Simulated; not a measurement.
# LiClO4Bi2, r2SCAN: a self-consistent calculation at fixed positions

Program: an electronic-structure code (development build), plane waves with its own PAW datasets. The cell is a known structure type with other elements put in, at an estimated volume, with no exact symmetry. It was generated, and needn't be a real material.

## Input

Lengths are in Å, energies in eV and positions fractional. Keys for the starting density, mixing and convergence are left out.

```yaml
crystal:
  lattice:
    - [3.77176294, -0.01753855, -0.02306331]
    - [-0.01753855, 3.88378513, 0.06198463]
    - [-0.05323527, 0.14307378, 8.67015221]
  atoms:
    - { symbol: Li, position: [0.983388, 0.986112, 0.984991] }
    - { symbol: Cl, position: [0.000604, 0.04161, 0.487792] }
    - { symbol: O, position: [0.489909, 0.057963, 0.849016] }
    - { symbol: O, position: [0.949838, 0.560429, 0.844474] }
    - { symbol: O, position: [0.49515, 0.069945, 0.146151] }
    - { symbol: O, position: [0.965885, 0.425551, 0.150632] }
    - { symbol: Bi, position: [0.560454, 0.467541, 0.716913] }
    - { symbol: Bi, position: [0.550638, 0.477114, 0.300217] }
kpoints:
  mp_grid: { grid: [5, 5, 2], shift: [0.5, 0.0, 0.0] }
magnetization:
  spin_polarized: false
scf:
  occupations: { method: fermi_dirac }
  lower_state_search: "off"
hamiltonian:
  pseudopotentials: { kind: paw }
  xc: r2scan
basis:
  ecutwfc: 500
```

## Result

- Free energy: -28380.4711 eV per cell, -3547.5589 eV per atom (its zero depends on the PAW datasets)
- Energy extrapolated to zero smearing: -28380.3661 eV per cell
- Valence electrons: 64
- k-points at the start of the run: 26
- Spin: not polarised

Electrons near each atom are the smooth valence density's integral over a sphere (radii in Å: Li 1.40, Cl 1.28, O 0.95, Bi 1.40). The spheres may overlap, only waves up to 11 Å⁻¹ are summed, and the values aren't ionic charges.

| Atom | Electrons |
|---|---|
| Li 1 | 2.78 |
| Cl 2 | 6.24 |
| O 3 | 5.63 |
| O 4 | 5.70 |
| O 5 | 5.47 |
| O 6 | 5.52 |
| Bi 7 | 13.22 |
| Bi 8 | 12.77 |

Long-wave Fourier components of the smooth valence density, as its integral over the cell times exp(-iG·r), in electrons:

| h k l | d, Å | Re | Im |
|---|---|---|---|
| 0 0 1 | 8.666 | 2.96 | 0.41 |
| 0 0 2 | 4.333 | -17.5 | 3.01 |
| 0 1 0 | 3.882 | -12.5 | -8.70 |
| 1 0 0 | 3.771 | -11.7 | 8.82 |
| 0 1 1 | 3.587 | -0.23 | -0.83 |
| 0 1 -1 | 3.501 | 5.92 | -0.21 |
| 1 0 -1 | 3.474 | 2.74 | 0.19 |
| 1 0 1 | 3.443 | 1.02 | -0.42 |
| 0 1 2 | 2.939 | 14.8 | 2.01 |
| 0 0 3 | 2.889 | -7.44 | -2.65 |
| 1 0 -2 | 2.862 | 17.1 | -4.25 |
| 0 1 -2 | 2.846 | 21.1 | 2.98 |
| 1 0 2 | 2.828 | 15.8 | -5.32 |
| 1 -1 0 | 2.717 | 2.27 | -11.4 |

This state isn't known to be the ground state.
